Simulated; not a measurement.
# Ge7ZrLi4Ca4, PBE: a self-consistent calculation at fixed positions

Program: an electronic-structure code (development build), plane waves with its own PAW datasets. The cell is a crystal's, with a point defect. It was generated, and needn't be a real material.

## Input

Lengths are in Å, energies in eV and positions fractional. Keys for the starting density, mixing and convergence are left out.

```yaml
crystal:
  lattice:
    - [8.188121, -0.047448, -0.040236]
    - [-0.023107, 3.868365, -0.019859]
    - [-0.053698, -0.054421, 10.885426]
  atoms:
    - { symbol: Ge, position: [0.659645, 0.256127, 0.680829] }
    - { symbol: Ge, position: [0.82927, 0.764005, 0.171971] }
    - { symbol: Zr, position: [0.167022, 0.247315, 0.822272] }
    - { symbol: Ge, position: [0.332801, 0.746679, 0.320653] }
    - { symbol: Li, position: [0.994811, 0.242439, 0.621669] }
    - { symbol: Li, position: [0.49725, 0.759384, 0.11459] }
    - { symbol: Li, position: [0.48896, 0.243312, 0.881332] }
    - { symbol: Li, position: [0.010731, 0.759304, 0.37738] }
    - { symbol: Ge, position: [0.225656, 0.256428, 0.436145] }
    - { symbol: Ge, position: [0.27684, 0.742338, 0.936212] }
    - { symbol: Ge, position: [0.724009, 0.253303, 0.067631] }
    - { symbol: Ge, position: [0.776247, 0.750327, 0.56372] }
    - { symbol: Ca, position: [0.137389, 0.252615, 0.133594] }
    - { symbol: Ca, position: [0.368596, 0.755949, 0.638245] }
    - { symbol: Ca, position: [0.632254, 0.25442, 0.365868] }
    - { symbol: Ca, position: [0.867611, 0.755884, 0.862831] }
kpoints:
  mp_grid: { grid: [3, 5, 2], shift: [0.5, 0.5, 0.0] }
magnetization:
  spin_polarized: false
scf:
  occupations: { method: fermi_dirac }
  lower_state_search: "off"
hamiltonian:
  pseudopotentials: { kind: paw }
  xc: pbe
basis:
  ecutwfc: 420
```

## Result

- Free energy: -42339.7820 eV per cell, -2646.2364 eV per atom (its zero depends on the PAW datasets)
- Energy extrapolated to zero smearing: -42339.6485 eV per cell
- Valence electrons: 162
- k-points at the start of the run: 16
- Spin: not polarised

Electrons near each atom are the smooth valence density's integral over a sphere (radii in Å: Ge 1.40, Zr 1.40, Li 1.40, Ca 1.40). The spheres may overlap, only waves up to 11 Å⁻¹ are summed, and the values aren't ionic charges.

| Atom | Electrons |
|---|---|
| Ge 1 | 12.99 |
| Ge 2 | 13.08 |
| Zr 3 | 10.31 |
| Ge 4 | 13.04 |
| Li 5 | 2.81 |
| Li 6 | 2.78 |
| Li 7 | 2.85 |
| Li 8 | 2.78 |
| Ge 9 | 12.99 |
| Ge 10 | 13.29 |
| Ge 11 | 13.05 |
| Ge 12 | 12.98 |
| Ca 13 | 8.43 |
| Ca 14 | 8.47 |
| Ca 15 | 8.41 |
| Ca 16 | 8.47 |

Long-wave Fourier components of the smooth valence density, as its integral over the cell times exp(-iG·r), in electrons:

| h k l | d, Å | Re | Im |
|---|---|---|---|
| 0 0 1 | 10.885 | -0.10 | -1.71 |
| 1 0 0 | 8.187 | -2.43 | 1.41 |
| 1 0 -1 | 6.574 | 12.4 | 2.28 |
| 1 0 1 | 6.512 | 8.60 | -0.15 |
| 0 0 2 | 5.442 | 1.86 | -2.90 |
| 1 0 -2 | 4.553 | -40.2 | -0.63 |
| 1 0 2 | 4.512 | 43.6 | -2.48 |
| 2 0 0 | 4.094 | -57.4 | 2.86 |
| 0 1 0 | 3.868 | -0.10 | 3.44 |
| 2 0 -1 | 3.844 | -5.70 | -1.23 |
| 2 0 1 | 3.819 | 5.00 | 5.18 |
| 0 1 -1 | 3.656 | -4.23 | 2.12 |
| 0 1 1 | 3.633 | 5.22 | 1.51 |
| 0 0 3 | 3.628 | 2.74 | -1.62 |

This state isn't known to be the ground state.
